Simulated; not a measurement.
# Ru2As2, r2SCAN +U: a self-consistent calculation at fixed positions

Program: an electronic-structure code (development build), plane waves with its own PAW datasets. The cell is a known structure type with other elements put in, at an estimated volume. It was generated, and needn't be a real material.

## Input

Lengths are in Å, energies in eV and positions fractional. Keys for the starting density, mixing and convergence are left out.

```yaml
crystal:
  lattice:
    - [5.40703624, 2.70351812, 2.70351812]
    - [2.70351812, 5.40703624, 2.70351812]
    - [2.70351812, 2.70351812, 5.40703624]
  atoms:
    - { symbol: Ru, position: [0.0, 0.0, 0.0], spin: 5.0 }
    - { symbol: Ru, position: [0.5, 0.5, 0.5], spin: 5.0 }
    - { symbol: As, position: [0.25, 0.25, 0.25] }
    - { symbol: As, position: [0.75, 0.75, 0.75] }
kpoints:
  mp_grid: { grid: [6, 6, 6], shift: [0.5, 0.5, 0.5] }
magnetization:
  spin_polarized: true
scf:
  occupations: { method: fermi_dirac }
hamiltonian:
  pseudopotentials: { kind: paw }
  xc: r2scan
  hubbard:
    projectors: all-electron-ortho-atomic
    sites: [{ species: Ru, l: d, u_eff: 2.23 }]
basis:
  ecutwfc: 500
```

## Result

- Free energy: -21505.1825 eV per cell, -5376.2956 eV per atom (its zero depends on the PAW datasets)
- Energy extrapolated to zero smearing: -21505.1542 eV per cell
- Valence electrons: 62
- k-points at the start of the run: 108 (the crystal's symmetry wasn't imposed)
- Spin: collinear
- Total spin moment of the cell: about 4.0 μB

Electrons near each atom are the smooth valence density's integral over a sphere (radii in Å: Ru 1.40, As 1.40). The spheres may overlap, only waves up to 11 Å⁻¹ are summed, and the values aren't ionic charges. The spin moments are the program's own, from other spheres that don't overlap.

| Atom | Electrons | Spin moment, μB |
|---|---|---|
| Ru 1 | 14.86 | 1.72 |
| Ru 2 | 14.79 | 2.17 |
| As 3 | 14.08 | -0.10 |
| As 4 | 14.08 | -0.10 |

Long-wave Fourier components of the smooth valence density, as its integral over the cell times exp(-iG·r), in electrons:

| h k l | d, Å | Re | Im |
|---|---|---|---|
| 1 1 1 | 6.244 | 0.05 | 0.00 |
| 0 0 1 | 3.261 | 0.09 | 0.00 |
| 0 1 0 | 3.261 | 0.02 | 0.00 |
| 1 0 0 | 3.261 | 0.02 | 0.00 |
| 0 1 1 | 3.122 | -0.62 | 0.00 |
| 1 0 1 | 3.122 | -0.62 | 0.00 |
| 1 1 0 | 3.122 | -0.70 | 0.00 |
| 2 2 2 | 3.122 | -0.70 | 0.00 |
| 1 1 2 | 2.704 | 35.9 | 0.00 |
| 1 2 1 | 2.704 | 36.0 | 0.00 |
| 2 1 1 | 2.704 | 36.0 | 0.00 |
| 1 2 2 | 2.481 | 0.03 | 0.00 |
| 2 2 1 | 2.481 | 0.04 | 0.00 |
| 2 1 2 | 2.481 | 0.03 | 0.00 |

This state isn't known to be the ground state.
